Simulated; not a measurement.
# Cl8SbI3, a composed functional: a self-consistent calculation at fixed positions

Program: an electronic-structure code (development build), plane waves with its own PAW datasets. The cell is a known structure type with other elements put in, then strained and with its atoms displaced. It was generated, and needn't be a real material.

## Input

Lengths are in Å, energies in eV and positions fractional. Keys for the starting density, mixing and convergence are left out.

```yaml
crystal:
  lattice:
    - [7.264712, -0.114345, -0.189597]
    - [1.019615, 6.964852, -0.136922]
    - [0.757098, -0.004728, 7.882712]
  atoms:
    - { symbol: Cl, position: [0.741562, 0.633393, 0.474244] }
    - { symbol: Cl, position: [0.304427, 0.28309, 0.522451] }
    - { symbol: Cl, position: [0.859877, 0.277771, 0.485938] }
    - { symbol: Cl, position: [0.156237, 0.756072, 0.503803] }
    - { symbol: Cl, position: [0.487733, 0.238842, 0.871296] }
    - { symbol: Cl, position: [0.520889, 0.767286, 0.102503] }
    - { symbol: Sb, position: [0.064576, 0.522841, 0.477155] }
    - { symbol: I, position: [0.625936, 0.198416, 0.135183] }
    - { symbol: I, position: [0.350305, 0.783859, 0.800271] }
    - { symbol: I, position: [0.001393, 0.014056, 0.029113] }
    - { symbol: Cl, position: [0.094297, 0.496737, 0.175376] }
    - { symbol: Cl, position: [0.838491, 0.557361, 0.769799] }
kpoints:
  mp_grid: { grid: [3, 3, 3], shift: [0.0, 0.5, 0.5] }
magnetization:
  spin_polarized: false
scf:
  occupations: { method: methfessel_paxton, width: 0.2855 }
  lower_state_search: "off"
hamiltonian:
  pseudopotentials: { kind: paw }
  xc:
    exchange: { pbe: { weight: 1.0, kappa: 0.458, mu: 0.1819 } }
    correlation: lda
basis:
  ecutwfc: 420
```

## Result

- Free energy: -37775.6862 eV per cell, -3147.9739 eV per atom (its zero depends on the PAW datasets)
- Energy extrapolated to zero smearing: -37775.7074 eV per cell
- Valence electrons: 122
- k-points at the start of the run: 14
- Spin: not polarised

Electrons near each atom are the smooth valence density's integral over a sphere (radii in Å: Cl 1.28, Sb 1.40, I 1.40). The spheres may overlap, only waves up to 11 Å⁻¹ are summed, and the values aren't ionic charges.

| Atom | Electrons |
|---|---|
| Cl 1 | 6.26 |
| Cl 2 | 6.22 |
| Cl 3 | 6.25 |
| Cl 4 | 6.74 |
| Cl 5 | 6.12 |
| Cl 6 | 6.04 |
| Sb 7 | 13.90 |
| I 8 | 14.91 |
| I 9 | 14.91 |
| I 10 | 14.93 |
| Cl 11 | 6.20 |
| Cl 12 | 6.12 |

Long-wave Fourier components of the smooth valence density, as its integral over the cell times exp(-iG·r), in electrons:

| h k l | d, Å | Re | Im |
|---|---|---|---|
| 0 0 1 | 7.899 | 5.08 | -0.76 |
| 1 0 0 | 7.189 | 8.92 | -4.43 |
| 0 1 0 | 6.980 | -7.03 | 1.72 |
| 1 0 1 | 5.515 | -3.88 | -0.02 |
| 1 1 0 | 5.370 | 7.42 | 3.99 |
| 0 1 -1 | 5.271 | 48.9 | -4.07 |
| 0 1 1 | 5.191 | 15.6 | -6.14 |
| 1 0 -1 | 5.138 | -28.7 | 13.7 |
| 1 -1 0 | 4.710 | -26.3 | -2.83 |
| 1 1 1 | 4.529 | 41.3 | 2.83 |
| 1 1 -1 | 4.358 | 8.95 | -2.50 |
| 1 -1 1 | 4.151 | 14.6 | 0.99 |
| 0 0 2 | 3.949 | 21.8 | -7.91 |
| 1 -1 -1 | 3.948 | 4.38 | 1.70 |

This state isn't known to be the ground state.
